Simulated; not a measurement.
# Ag4Eu2, a composed functional: a self-consistent calculation at fixed positions

Program: an electronic-structure code (development build), plane waves with its own PAW datasets. The cell is strained, with displaced atoms. It was generated, and needn't be a real material.

## Input

Lengths are in Å, energies in eV and positions fractional. Keys for the starting density, mixing and convergence are left out.

```yaml
crystal:
  lattice:
    - [-2.40699, 3.800076, 4.180397]
    - [4.822136, -0.010068, 0.013984]
    - [2.391138, 3.793777, -4.183854]
  atoms:
    - { symbol: Ag, position: [0.276784, 0.250248, 0.876446] }
    - { symbol: Ag, position: [0.584677, 0.139729, 0.281572] }
    - { symbol: Ag, position: [0.729319, 0.802326, 0.105404] }
    - { symbol: Ag, position: [0.405053, 0.845324, 0.73571] }
    - { symbol: Eu, position: [0.820014, 0.548449, 0.70227] }
    - { symbol: Eu, position: [0.238407, 0.480729, 0.270396] }
kpoints:
  mp_grid: { grid: [3, 4, 3], shift: [0.0, 0.5, 0.0] }
magnetization:
  spin_polarized: false
scf:
  occupations: { method: fermi_dirac }
  lower_state_search: standard
hamiltonian:
  pseudopotentials: { kind: paw }
  xc: { exchange: r2scan, correlation: pbe }
basis:
  ecutwfc: 500
```

## Result

- Free energy: -47958.0263 eV per cell, -7993.0044 eV per atom (its zero depends on the PAW datasets)
- Energy extrapolated to zero smearing: -47957.8655 eV per cell
- Valence electrons: 110
- k-points at the start of the run: 18
- Spin: not polarised

Electrons near each atom are the smooth valence density's integral over a sphere (radii in Å: Ag 1.40, Eu 1.40). The spheres may overlap, only waves up to 11 Å⁻¹ are summed, and the values aren't ionic charges.

| Atom | Electrons |
|---|---|
| Ag 1 | 18.16 |
| Ag 2 | 18.13 |
| Ag 3 | 18.12 |
| Ag 4 | 18.21 |
| Eu 5 | 14.60 |
| Eu 6 | 14.64 |

Long-wave Fourier components of the smooth valence density, as its integral over the cell times exp(-iG·r), in electrons:

| h k l | d, Å | Re | Im |
|---|---|---|---|
| 0 0 1 | 5.629 | 14.5 | 1.18 |
| 1 0 0 | 5.624 | -26.4 | -2.12 |
| 0 1 0 | 4.190 | -0.33 | 2.22 |
| 1 0 -1 | 4.189 | -14.8 | -5.11 |
| 1 -1 -1 | 4.169 | 7.29 | 6.15 |
| 1 -1 0 | 4.078 | -0.83 | 4.71 |
| 0 1 1 | 4.063 | -3.21 | -2.33 |
| 1 0 1 | 3.797 | 12.1 | 2.43 |
| 0 1 -1 | 2.930 | 12.2 | 3.31 |
| 1 1 0 | 2.923 | -34.5 | 6.67 |
| 2 -1 -1 | 2.914 | -29.9 | 1.73 |
| 1 -1 -2 | 2.910 | 23.3 | -0.49 |
| 1 -1 1 | 2.819 | 34.4 | 4.71 |
| 0 0 2 | 2.814 | -36.1 | 0.05 |

This state isn't known to be the ground state.
